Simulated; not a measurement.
# ZnAg, a composed functional: a self-consistent calculation at fixed positions

Program: an electronic-structure code (development build), plane waves with its own PAW datasets. The cell matches entry 1509567 of the Crystallography Open Database, at 0.964 times its volume per atom.

## Input

Lengths are in Å, energies in eV and positions fractional. Keys for the starting density, mixing and convergence are left out.

```yaml
crystal:
  lattice:
    - [3.05093601, 0.0, 0.0]
    - [0.0, 3.05093601, 0.0]
    - [0.0, 0.0, 3.05093601]
  atoms:
    - { symbol: Zn, position: [0.5, 0.5, 0.5] }
    - { symbol: Ag, position: [0.0, 0.0, 0.0] }
kpoints:
  mp_grid: { grid: [6, 6, 6], shift: [0.5, 0.5, 0.5] }
magnetization:
  spin_polarized: false
scf:
  occupations: { method: fermi_dirac }
  lower_state_search: "off"
hamiltonian:
  pseudopotentials: { kind: paw }
  xc: { exchange: rpbe, correlation: pbe }
basis:
  ecutwfc: 420
```

## Result

- Free energy: -10922.8518 eV per cell, -5461.4259 eV per atom (its zero depends on the PAW datasets)
- Energy extrapolated to zero smearing: -10922.8468 eV per cell
- Valence electrons: 31
- k-points at the start of the run: 10
- Spin: not polarised

Electrons near each atom are the smooth valence density's integral over a sphere (radii in Å: Zn 1.40, Ag 1.40). The spheres may overlap, only waves up to 11 Å⁻¹ are summed, and the values aren't ionic charges.

| Atom | Electrons |
|---|---|
| Zn 1 | 11.45 |
| Ag 2 | 18.40 |

Long-wave Fourier components of the smooth valence density, as its integral over the cell times exp(-iG·r), in electrons:

| h k l | d, Å | Re | Im |
|---|---|---|---|
| 0 0 1 | 3.051 | 4.27 | 0.00 |
| 0 1 0 | 3.051 | 4.27 | 0.00 |
| 1 0 0 | 3.051 | 4.27 | 0.00 |
| 0 1 1 | 2.157 | 15.9 | 0.00 |
| 0 1 -1 | 2.157 | 15.9 | 0.00 |
| 1 0 1 | 2.157 | 15.9 | 0.00 |
| 1 0 -1 | 2.157 | 15.9 | 0.00 |
| 1 1 0 | 2.157 | 15.9 | 0.00 |
| 1 -1 0 | 2.157 | 15.9 | 0.00 |
| 1 1 1 | 1.762 | 1.17 | 0.00 |
| 1 1 -1 | 1.762 | 1.17 | 0.00 |
| 1 -1 1 | 1.762 | 1.17 | 0.00 |
| 1 -1 -1 | 1.762 | 1.17 | 0.00 |
| 0 0 2 | 1.526 | 10.2 | 0.00 |

This state isn't known to be the ground state.
